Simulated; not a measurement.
# Cu4Sb2, r2SCAN: a self-consistent calculation at fixed positions

Program: an electronic-structure code (development build), plane waves with its own PAW datasets. The cell is strained, with displaced atoms. It was generated, and needn't be a real material.

## Input

Lengths are in Å, energies in eV and positions fractional. Keys for the starting density, mixing and convergence are left out.

```yaml
crystal:
  lattice:
    - [4.071905, 0.020216, 0.03099]
    - [0.020216, 4.047543, 0.05813]
    - [0.047285, 0.088695, 6.212012]
  atoms:
    - { symbol: Cu, position: [0.014822, 0.000108, 0.9987] }
    - { symbol: Cu, position: [0.5005, 0.555013, 0.012668] }
    - { symbol: Cu, position: [0.995243, 0.474688, 0.237714] }
    - { symbol: Cu, position: [0.546424, 0.970408, 0.738647] }
    - { symbol: Sb, position: [0.005179, 0.54323, 0.737212] }
    - { symbol: Sb, position: [0.5269, 0.968042, 0.288006] }
kpoints:
  mp_grid: { grid: [5, 5, 3], shift: [0.5, 0.0, 0.0] }
magnetization:
  spin_polarized: false
scf:
  occupations: { method: fermi_dirac, width: 0.0139 }
  lower_state_search: "off"
hamiltonian:
  pseudopotentials: { kind: paw }
  xc: r2scan
basis:
  ecutwfc: 500
```

## Result

- Free energy: -39522.3571 eV per cell, -6587.0595 eV per atom (its zero depends on the PAW datasets)
- Energy extrapolated to zero smearing: -39522.3566 eV per cell
- Valence electrons: 106
- k-points at the start of the run: 38
- Spin: not polarised

Electrons near each atom are the smooth valence density's integral over a sphere (radii in Å: Cu 1.40, Sb 1.40). The spheres may overlap, only waves up to 11 Å⁻¹ are summed, and the values aren't ionic charges.

| Atom | Electrons |
|---|---|
| Cu 1 | 18.83 |
| Cu 2 | 18.88 |
| Cu 3 | 18.55 |
| Cu 4 | 18.57 |
| Sb 5 | 13.24 |
| Sb 6 | 13.15 |

Long-wave Fourier components of the smooth valence density, as its integral over the cell times exp(-iG·r), in electrons:

| h k l | d, Å | Re | Im |
|---|---|---|---|
| 0 0 1 | 6.210 | 31.3 | -0.93 |
| 1 0 0 | 4.071 | 0.77 | 5.20 |
| 0 1 0 | 4.046 | 1.07 | 11.1 |
| 0 1 1 | 3.435 | -8.43 | 16.9 |
| 1 0 1 | 3.429 | 1.70 | -11.5 |
| 1 0 -1 | 3.382 | 5.73 | 7.54 |
| 0 1 -1 | 3.347 | 2.79 | -8.69 |
| 0 0 2 | 3.105 | -16.9 | -3.81 |
| 1 1 0 | 2.884 | -17.3 | -5.17 |
| 1 -1 0 | 2.856 | -15.3 | 13.0 |
| 1 1 1 | 2.647 | 21.9 | -7.34 |
| 1 -1 -1 | 2.604 | 28.0 | 2.47 |
| 1 -1 1 | 2.586 | 28.6 | 2.51 |
| 1 1 -1 | 2.585 | 35.3 | -5.38 |

This state isn't known to be the ground state.
